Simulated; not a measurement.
# F6KAgCs2, a composed functional: a self-consistent calculation at fixed positions

Program: an electronic-structure code (development build), plane waves with its own PAW datasets. The cell is strained, with displaced atoms. It was generated, and needn't be a real material.

## Input

Lengths are in Å, energies in eV and positions fractional. Keys for the starting density, mixing and convergence are left out.

```yaml
crystal:
  lattice:
    - [-0.082877, 4.603068, 4.528837]
    - [4.497958, 0.055539, 4.390421]
    - [4.58849, 4.555184, -0.034993]
  atoms:
    - { symbol: F, position: [0.731089, 0.233391, 0.237668] }
    - { symbol: F, position: [0.237042, 0.795002, 0.202756] }
    - { symbol: F, position: [0.203364, 0.807359, 0.75173] }
    - { symbol: F, position: [0.757718, 0.192274, 0.822776] }
    - { symbol: F, position: [0.220698, 0.297321, 0.725582] }
    - { symbol: F, position: [0.743039, 0.779751, 0.232603] }
    - { symbol: K, position: [0.448334, 0.534621, 0.525371] }
    - { symbol: Ag, position: [0.967108, 0.053735, 0.005807] }
    - { symbol: Cs, position: [0.240734, 0.250574, 0.306737] }
    - { symbol: Cs, position: [0.658931, 0.806833, 0.749937] }
kpoints:
  mp_grid: { grid: [4, 4, 4], shift: [0.5, 0.0, 0.0] }
magnetization:
  spin_polarized: false
scf:
  occupations: { method: fermi_dirac }
  lower_state_search: "off"
hamiltonian:
  pseudopotentials: { kind: paw }
  xc:
    exchange: { pbe: { weight: 1.0, kappa: 0.91, mu: 0.1902 } }
    correlation: lda
basis:
  ecutwfc: 420
```

## Result

- Free energy: -25483.4608 eV per cell, -2548.3461 eV per atom (its zero depends on the PAW datasets)
- Energy extrapolated to zero smearing: -25483.3628 eV per cell
- Valence electrons: 88
- k-points at the start of the run: 32
- Spin: not polarised

Electrons near each atom are the smooth valence density's integral over a sphere (radii in Å: F 0.96, K 1.40, Ag 1.40, Cs 1.40). The spheres may overlap, only waves up to 11 Å⁻¹ are summed, and the values aren't ionic charges.

| Atom | Electrons |
|---|---|
| F 1 | 6.73 |
| F 2 | 6.67 |
| F 3 | 6.68 |
| F 4 | 6.74 |
| F 5 | 6.72 |
| F 6 | 6.67 |
| K 7 | 8.10 |
| Ag 8 | 18.40 |
| Cs 9 | 6.73 |
| Cs 10 | 6.73 |

Long-wave Fourier components of the smooth valence density, as the integral over the cell of the density times exp(-iG·r), in electrons:

| h k l | d, Å | Re | Im |
|---|---|---|---|
| 1 0 0 | 5.343 | 8.99 | 0.33 |
| 0 0 1 | 5.267 | 12.0 | 0.48 |
| 1 1 1 | 5.214 | 16.3 | -2.16 |
| 0 1 0 | 5.128 | 16.6 | -4.04 |
| 0 1 1 | 4.582 | 23.8 | -5.07 |
| 1 0 1 | 4.550 | 25.5 | 9.26 |
| 1 1 0 | 4.474 | 23.4 | 0.59 |
| 1 0 -1 | 3.264 | 11.8 | 8.28 |
| 1 1 2 | 3.233 | 14.6 | -4.20 |
| 2 1 1 | 3.228 | 12.3 | 5.85 |
| 1 -1 0 | 3.225 | 11.2 | 13.2 |
| 0 1 -1 | 3.154 | 15.7 | -2.82 |
| 1 2 1 | 3.142 | 12.4 | -6.05 |
| 1 -1 -1 | 2.789 | 4.81 | 3.32 |

This state isn't known to be the ground state.
